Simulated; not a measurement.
# Ga2LiPt, HSE06: a self-consistent calculation at fixed positions

Program: an electronic-structure code (development build), plane waves with its own PAW datasets. The cell is a known structure type with other elements put in, then strained and with its atoms displaced. It was generated, and needn't be a real material.

## Input

Lengths are in Å, energies in eV and positions fractional. Keys for the starting density, mixing and convergence are left out.

```yaml
crystal:
  lattice:
    - [0.028742, 3.06694, 2.945718]
    - [3.19095, -0.069138, 3.043598]
    - [3.155097, 3.128967, -0.033285]
  atoms:
    - { symbol: Ga, position: [0.247008, 0.235854, 0.253496] }
    - { symbol: Ga, position: [0.751644, 0.739948, 0.731647] }
    - { symbol: Li, position: [0.508026, 0.49673, 0.515613] }
    - { symbol: Pt, position: [0.987594, 0.982461, 0.020266] }
kpoints:
  mp_grid: { grid: [3, 3, 3], shift: [0, 0, 0] }
magnetization:
  spin_polarized: false
scf:
  occupations: { method: fermi_dirac }
hamiltonian:
  pseudopotentials: { kind: paw }
  xc: hse06
basis:
  ecutwfc: 420
```

## Result

The hybrid ran on the mesh above. Its free energy and density were then corrected to a 5×5×5 mesh, by adding the change that a PBE run showed between the two meshes.

- Free energy: -20299.5157 eV per cell, -5074.8789 eV per atom (its zero depends on the PAW datasets)
- Valence electrons: 47
- k-points at the start of the run: 14
- Spin: not polarised

Electrons near each atom are the smooth valence density's integral over a sphere (radii in Å: Ga 1.40, Li 1.40, Pt 1.40). The spheres may overlap, only waves up to 11 Å⁻¹ are summed, and the values aren't ionic charges.

| Atom | Electrons |
|---|---|
| Ga 1 | 12.10 |
| Ga 2 | 12.10 |
| Li 3 | 2.95 |
| Pt 4 | 17.14 |

Long-wave Fourier components of the smooth valence density, as its integral over the cell times exp(-iG·r), in electrons:

| h k l | d, Å | Re | Im |
|---|---|---|---|
| 0 1 0 | 3.658 | 10.9 | 1.39 |
| 0 0 1 | 3.601 | 9.12 | -1.48 |
| 1 1 1 | 3.548 | 11.3 | 1.14 |
| 1 0 0 | 3.503 | 10.6 | 1.08 |
| 0 1 1 | 3.158 | -5.16 | -2.64 |
| 1 0 1 | 3.130 | -5.32 | -1.80 |
| 1 1 0 | 3.009 | -5.53 | 0.52 |
| 1 -1 0 | 2.225 | 24.0 | -1.43 |
| 1 1 2 | 2.221 | 23.7 | 1.72 |
| 0 1 -1 | 2.217 | 23.7 | 2.38 |
| 1 2 1 | 2.201 | 23.4 | 4.09 |
| 1 0 -1 | 2.156 | 23.1 | 0.91 |
| 2 1 1 | 2.124 | 22.8 | 2.59 |
| 0 2 1 | 1.914 | 4.87 | 0.72 |

This state isn't known to be the ground state.
